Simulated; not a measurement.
# Cr4Lu2O6, r2SCAN: a self-consistent calculation at fixed positions

Program: an electronic-structure code (development build), plane waves with its own PAW datasets. The cell is a known structure type with other elements put in, at an estimated volume. It was generated, and needn't be a real material.

## Input

Lengths are in Å, energies in eV and positions fractional. Keys for the starting density, mixing and convergence are left out.

```yaml
crystal:
  lattice:
    - [2.80525044, 4.85883364, 0.0]
    - [-2.80525044, 4.85883364, 0.0]
    - [-2.80525044, 1.61960791, 5.78233541]
  atoms:
    - { symbol: Cr, position: [0.0, 0.5, 0.0] }
    - { symbol: Cr, position: [0.5, 0.0, 0.0] }
    - { symbol: Cr, position: [0.5, 0.5, 0.0] }
    - { symbol: Cr, position: [0.0, 0.0, 0.0] }
    - { symbol: Lu, position: [0.1686, 0.6628, 0.5058] }
    - { symbol: Lu, position: [0.8314, 0.3372, 0.4942] }
    - { symbol: O, position: [0.1224, 0.7552, 0.8497] }
    - { symbol: O, position: [0.1224, 0.2727, 0.8497] }
    - { symbol: O, position: [0.6049, 0.2727, 0.8497] }
    - { symbol: O, position: [0.8776, 0.2448, 0.1503] }
    - { symbol: O, position: [0.3951, 0.7273, 0.1503] }
    - { symbol: O, position: [0.8776, 0.7273, 0.1503] }
kpoints:
  mp_grid: { grid: [4, 4, 3], shift: [0.0, 0.5, 0.0] }
magnetization:
  spin_polarized: false
scf:
  occupations: { method: fermi_dirac }
  lower_state_search: "off"
hamiltonian:
  pseudopotentials: { kind: paw }
  xc: r2scan
basis:
  ecutwfc: 500
```

## Result

- Free energy: -46428.8707 eV per cell, -3869.0726 eV per atom (its zero depends on the PAW datasets)
- Energy extrapolated to zero smearing: -46428.6465 eV per cell
- Valence electrons: 142
- k-points at the start of the run: 16
- Spin: not polarised

Electrons near each atom are the smooth valence density's integral over a sphere (radii in Å: Cr 1.40, Lu 1.40, O 0.95). The spheres may overlap, only waves up to 11 Å⁻¹ are summed, and the values aren't ionic charges.

| Atom | Electrons |
|---|---|
| Cr 1 | 15.12 |
| Cr 2 | 15.12 |
| Cr 3 | 15.12 |
| Cr 4 | 15.31 |
| Lu 5 | 22.79 |
| Lu 6 | 22.79 |
| O 7 | 5.92 |
| O 8 | 5.92 |
| O 9 | 5.92 |
| O 10 | 5.92 |
| O 11 | 5.92 |
| O 12 | 5.92 |

Long-wave Fourier components of the smooth valence density, as its integral over the cell times exp(-iG·r), in electrons:

| h k l | d, Å | Re | Im |
|---|---|---|---|
| 0 0 1 | 5.782 | 24.7 | 0.00 |
| 0 1 1 | 4.679 | 27.0 | 0.00 |
| 1 1 0 | 4.679 | 27.0 | 0.00 |
| 1 0 0 | 4.679 | 27.0 | 0.00 |
| 0 1 0 | 4.239 | -23.5 | 0.00 |
| 1 0 -1 | 4.239 | -23.5 | 0.00 |
| 1 1 1 | 4.239 | -23.5 | 0.00 |
| 0 1 2 | 3.235 | -7.11 | 0.00 |
| 1 0 1 | 3.235 | -7.12 | 0.00 |
| 1 1 -1 | 3.235 | -7.12 | 0.00 |
| 0 0 2 | 2.891 | 61.7 | 0.00 |
| 0 1 -1 | 2.824 | 10.4 | 0.00 |
| 1 0 -2 | 2.824 | 10.4 | 0.00 |
| 1 1 2 | 2.824 | 10.4 | 0.00 |

This state isn't known to be the ground state.
